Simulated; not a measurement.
# Se8Ho4Cu2K2, PBE: a self-consistent calculation at fixed positions

Program: an electronic-structure code (development build), plane waves with its own PAW datasets. The cell is strained, with displaced atoms. It was generated, and needn't be a real material.

## Input

Lengths are in Å, energies in eV and positions fractional. Keys for the starting density, mixing and convergence are left out.

```yaml
crystal:
  lattice:
    - [4.200765, -0.019889, -0.013075]
    - [2.134007, -6.721226, -0.026697]
    - [0.045505, -0.041499, -14.53686]
  atoms:
    - { symbol: Se, position: [0.424983, 0.125922, 0.753306] }
    - { symbol: Se, position: [0.562871, 0.880277, 0.252643] }
    - { symbol: Se, position: [0.01865, 0.977595, 0.003252] }
    - { symbol: Se, position: [0.996063, 0.994263, 0.495678] }
    - { symbol: Se, position: [0.709545, 0.544197, 0.889402] }
    - { symbol: Se, position: [0.272378, 0.454657, 0.394158] }
    - { symbol: Se, position: [0.258987, 0.46984, 0.117812] }
    - { symbol: Se, position: [0.725208, 0.538297, 0.613251] }
    - { symbol: Ho, position: [0.591643, 0.731302, 0.059447] }
    - { symbol: Ho, position: [0.386116, 0.27156, 0.566647] }
    - { symbol: Ho, position: [0.412014, 0.286997, 0.936439] }
    - { symbol: Ho, position: [0.656993, 0.730593, 0.446012] }
    - { symbol: Cu, position: [0.848941, 0.332325, 0.751993] }
    - { symbol: Cu, position: [0.156411, 0.66626, 0.252563] }
    - { symbol: K, position: [0.122912, 0.759931, 0.760749] }
    - { symbol: K, position: [0.885245, 0.240009, 0.246518] }
kpoints:
  mp_grid: { grid: [5, 3, 2], shift: [0.5, 0.0, 0.0] }
magnetization:
  spin_polarized: false
scf:
  occupations: { method: fermi_dirac }
  lower_state_search: "off"
hamiltonian:
  pseudopotentials: { kind: paw }
  xc: pbe
basis:
  ecutwfc: 420
```

## Result

- Free energy: -105368.0111 eV per cell, -6585.5007 eV per atom (its zero depends on the PAW datasets)
- Energy extrapolated to zero smearing: -105366.6210 eV per cell
- Valence electrons: 268
- k-points at the start of the run: 16
- Spin: not polarised

Electrons near each atom are the smooth valence density's integral over a sphere (radii in Å: Se 1.40, Ho 1.40, Cu 1.40, K 1.40). The spheres may overlap, only waves up to 11 Å⁻¹ are summed, and the values aren't ionic charges.

| Atom | Electrons |
|---|---|
| Se 1 | 15.09 |
| Se 2 | 15.05 |
| Se 3 | 15.09 |
| Se 4 | 15.06 |
| Se 5 | 15.23 |
| Se 6 | 15.11 |
| Se 7 | 15.16 |
| Se 8 | 15.16 |
| Ho 9 | 18.96 |
| Ho 10 | 18.88 |
| Ho 11 | 18.92 |
| Ho 12 | 18.90 |
| Cu 13 | 18.55 |
| Cu 14 | 18.51 |
| K 15 | 7.86 |
| K 16 | 7.86 |

Long-wave Fourier components of the smooth valence density, as its integral over the cell times exp(-iG·r), in electrons:

| h k l | d, Å | Re | Im |
|---|---|---|---|
| 0 0 1 | 14.537 | 0.09 | 1.25 |
| 0 0 2 | 7.268 | 13.0 | 1.12 |
| 0 1 0 | 6.711 | -34.8 | 3.17 |
| 0 1 1 | 6.106 | 52.5 | 0.61 |
| 0 1 -1 | 6.080 | -54.8 | 4.64 |
| 0 1 2 | 4.945 | 7.27 | 6.01 |
| 0 1 -2 | 4.916 | 7.76 | 5.48 |
| 0 0 3 | 4.846 | -4.49 | 0.52 |
| 1 1 0 | 4.020 | -13.3 | 3.85 |
| 1 0 0 | 3.998 | -25.4 | 0.14 |
| 0 1 3 | 3.939 | 13.9 | -3.31 |
| 0 1 -3 | 3.918 | -11.6 | 4.12 |
| 1 1 1 | 3.882 | 34.1 | -1.56 |
| 1 1 -1 | 3.867 | -15.6 | -4.65 |

This state isn't known to be the ground state.
